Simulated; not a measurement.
# ScCu, PBE0: a self-consistent calculation at fixed positions

Program: an electronic-structure code (development build), plane waves with its own PAW datasets. The cell matches entry 1523972 of the Crystallography Open Database, at 0.993 times its volume per atom.

## Input

Lengths are in Å, energies in eV and positions fractional. Keys for the starting density, mixing and convergence are left out.

```yaml
crystal:
  lattice:
    - [3.248193, 0.0, 0.0]
    - [0.0, 3.248193, 0.0]
    - [0.0, 0.0, 3.248193]
  atoms:
    - { symbol: Sc, position: [0.5, 0.5, 0.5], spin: 0.0 }
    - { symbol: Cu, position: [0.0, 0.0, 0.0], spin: 1.0 }
kpoints:
  mp_grid: { grid: [6, 6, 6], shift: [0, 0, 0] }
magnetization:
  spin_polarized: true
scf:
  occupations: { method: gaussian, width: 0.1237 }
hamiltonian:
  pseudopotentials: { kind: paw }
  xc: pbe0
basis:
  ecutwfc: 420
```

## Result

- Free energy: -8760.8835 eV per cell, -4380.4417 eV per atom (its zero depends on the PAW datasets)
- Energy extrapolated to zero smearing: -8760.8817 eV per cell
- Valence electrons: 30
- k-points at the start of the run: 20
- Spin: collinear
- Total spin moment of the cell: about 0.0 μB

Electrons near each atom are the smooth valence density's integral over a sphere (radii in Å: Sc 1.40, Cu 1.40). The spheres may overlap, only waves up to 11 Å⁻¹ are summed, and the values aren't ionic charges. The spin moments are the program's own, from other spheres that don't overlap.

| Atom | Electrons | Spin moment, μB |
|---|---|---|
| Sc 1 | 9.51 | -0.01 |
| Cu 2 | 18.60 | -0.01 |

Long-wave Fourier components of the smooth valence density, as its integral over the cell times exp(-iG·r), in electrons:

| h k l | d, Å | Re | Im |
|---|---|---|---|
| 0 0 1 | 3.248 | 8.50 | 0.00 |
| 0 1 0 | 3.248 | 8.50 | 0.00 |
| 1 0 0 | 3.248 | 8.50 | 0.00 |
| 0 1 1 | 2.297 | 17.4 | 0.00 |
| 0 1 -1 | 2.297 | 17.4 | 0.00 |
| 1 0 1 | 2.297 | 17.4 | 0.00 |
| 1 0 -1 | 2.297 | 17.4 | 0.00 |
| 1 1 0 | 2.297 | 17.4 | 0.00 |
| 1 -1 0 | 2.297 | 17.4 | 0.00 |
| 1 1 1 | 1.875 | 7.00 | 0.00 |
| 1 1 -1 | 1.875 | 7.00 | 0.00 |
| 1 -1 1 | 1.875 | 7.00 | 0.00 |
| 1 -1 -1 | 1.875 | 7.00 | 0.00 |
| 0 0 2 | 1.624 | 12.3 | 0.00 |

This state isn't known to be the ground state.
